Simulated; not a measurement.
# BaTiO3, r2SCAN50: a self-consistent calculation at fixed positions

Program: an electronic-structure code (development build), plane waves with its own PAW datasets. The cell matches entry 1542140 of the Crystallography Open Database, at 0.962 times its volume per atom.

## Input

Lengths are in Å, energies in eV and positions fractional. Keys for the starting density, mixing and convergence are left out.

```yaml
crystal:
  lattice:
    - [3.944463, 0.0, 0.0]
    - [0.0, 3.944463, 0.0]
    - [0.0, 0.0, 3.944463]
  atoms:
    - { symbol: Ba, position: [0.0, 0.0, 0.0] }
    - { symbol: Ti, position: [0.5, 0.5, 0.5], spin: 1.0 }
    - { symbol: O, position: [0.5, 0.5, 0.0] }
    - { symbol: O, position: [0.0, 0.5, 0.5] }
    - { symbol: O, position: [0.5, 0.0, 0.5] }
kpoints:
  mp_grid: { grid: [3, 3, 3], shift: [0, 0, 0] }
magnetization:
  spin_polarized: true
scf:
  occupations: { method: fermi_dirac }
hamiltonian:
  pseudopotentials: { kind: paw }
  xc: r2scan50
basis:
  ecutwfc: 500
```

## Result

The hybrid ran on the mesh above. Its free energy and density were then corrected to a 5×5×5 mesh, by adding the change that an r2SCAN run showed between the two meshes.

- Free energy: -10179.4232 eV per cell, -2035.8846 eV per atom (its zero depends on the PAW datasets)
- Valence electrons: 40
- k-points at the start of the run: 4
- Spin: collinear, with every site's spin moment under 0.01 μB

Electrons near each atom are the smooth valence density's integral over a sphere (radii in Å: Ba 1.40, Ti 1.40, O 0.95). The spheres may overlap, only waves up to 11 Å⁻¹ are summed, and the values aren't ionic charges.

| Atom | Electrons |
|---|---|
| Ba 1 | 7.44 |
| Ti 2 | 11.70 |
| O 3 | 5.83 |
| O 4 | 5.83 |
| O 5 | 5.83 |

Long-wave Fourier components of the smooth valence density, as its integral over the cell times exp(-iG·r), in electrons:

| h k l | d, Å | Re | Im |
|---|---|---|---|
| 0 0 1 | 3.945 | -8.41 | 0.00 |
| 0 1 0 | 3.945 | -8.41 | 0.00 |
| 1 0 0 | 3.945 | -8.41 | 0.00 |
| 0 1 1 | 2.789 | 5.17 | 0.00 |
| 0 1 -1 | 2.789 | 5.17 | 0.00 |
| 1 0 1 | 2.789 | 5.17 | 0.00 |
| 1 0 -1 | 2.789 | 5.17 | 0.00 |
| 1 1 0 | 2.789 | 5.17 | 0.00 |
| 1 -1 0 | 2.789 | 5.17 | 0.00 |
| 1 1 1 | 2.277 | 7.14 | 0.00 |
| 1 1 -1 | 2.277 | 7.14 | 0.00 |
| 1 -1 1 | 2.277 | 7.14 | 0.00 |
| 1 -1 -1 | 2.277 | 7.14 | 0.00 |
| 0 0 2 | 1.972 | 14.5 | 0.00 |

This state isn't known to be the ground state. A hybrid can settle in a wrong state on a partly filled d or f shell, so these values are doubtful.
